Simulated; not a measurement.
# SeLa, PBEsol: a self-consistent calculation at fixed positions

Program: an electronic-structure code (development build), plane waves with its own PAW datasets. The cell is a known structure type with other elements put in, at an estimated volume. It was generated, and needn't be a real material.

## Input

Lengths are in Å, energies in eV and positions fractional. Keys for the starting density, mixing and convergence are left out.

```yaml
crystal:
  lattice:
    - [0.0, 3.042359, 3.042359]
    - [3.042359, 0.0, 3.042359]
    - [3.042359, 3.042359, 0.0]
  atoms:
    - { symbol: Se, position: [0.5, 0.5, 0.5] }
    - { symbol: La, position: [0.0, 0.0, 0.0] }
kpoints:
  mp_grid: { grid: [5, 5, 5], shift: [0.0, 0.0, 0.0] }
magnetization:
  spin_polarized: false
scf:
  occupations: { method: fermi_dirac, width: 0.0967 }
  lower_state_search: "off"
hamiltonian:
  pseudopotentials: { kind: paw }
  xc: pbesol
basis:
  ecutwfc: 420
```

## Result

- Free energy: -11589.5587 eV per cell, -5794.7793 eV per atom (its zero depends on the PAW datasets)
- Energy extrapolated to zero smearing: -11589.5395 eV per cell
- Valence electrons: 27
- k-points at the start of the run: 10
- Spin: not polarised

Electrons near each atom are the smooth valence density's integral over a sphere (radii in Å: Se 1.40, La 1.40). The spheres may overlap, only waves up to 11 Å⁻¹ are summed, and the values aren't ionic charges.

| Atom | Electrons |
|---|---|
| Se 1 | 15.13 |
| La 2 | 8.22 |

Long-wave Fourier components of the smooth valence density, as its integral over the cell times exp(-iG·r), in electrons:

| h k l | d, Å | Re | Im |
|---|---|---|---|
| 1 1 1 | 3.513 | -6.91 | 0.00 |
| 0 0 1 | 3.513 | -6.91 | 0.00 |
| 0 1 0 | 3.513 | -6.91 | 0.00 |
| 1 0 0 | 3.513 | -6.91 | 0.00 |
| 0 1 1 | 3.042 | 15.1 | 0.00 |
| 1 0 1 | 3.042 | 15.1 | 0.00 |
| 1 1 0 | 3.042 | 15.1 | 0.00 |
| 0 1 -1 | 2.151 | 10.2 | 0.00 |
| 1 0 -1 | 2.151 | 10.2 | 0.00 |
| 1 1 2 | 2.151 | 10.2 | 0.00 |
| 1 2 1 | 2.151 | 10.2 | 0.00 |
| 1 -1 0 | 2.151 | 10.2 | 0.00 |
| 2 1 1 | 2.151 | 10.2 | 0.00 |
| 0 2 1 | 1.835 | -6.08 | 0.00 |

This state isn't known to be the ground state.
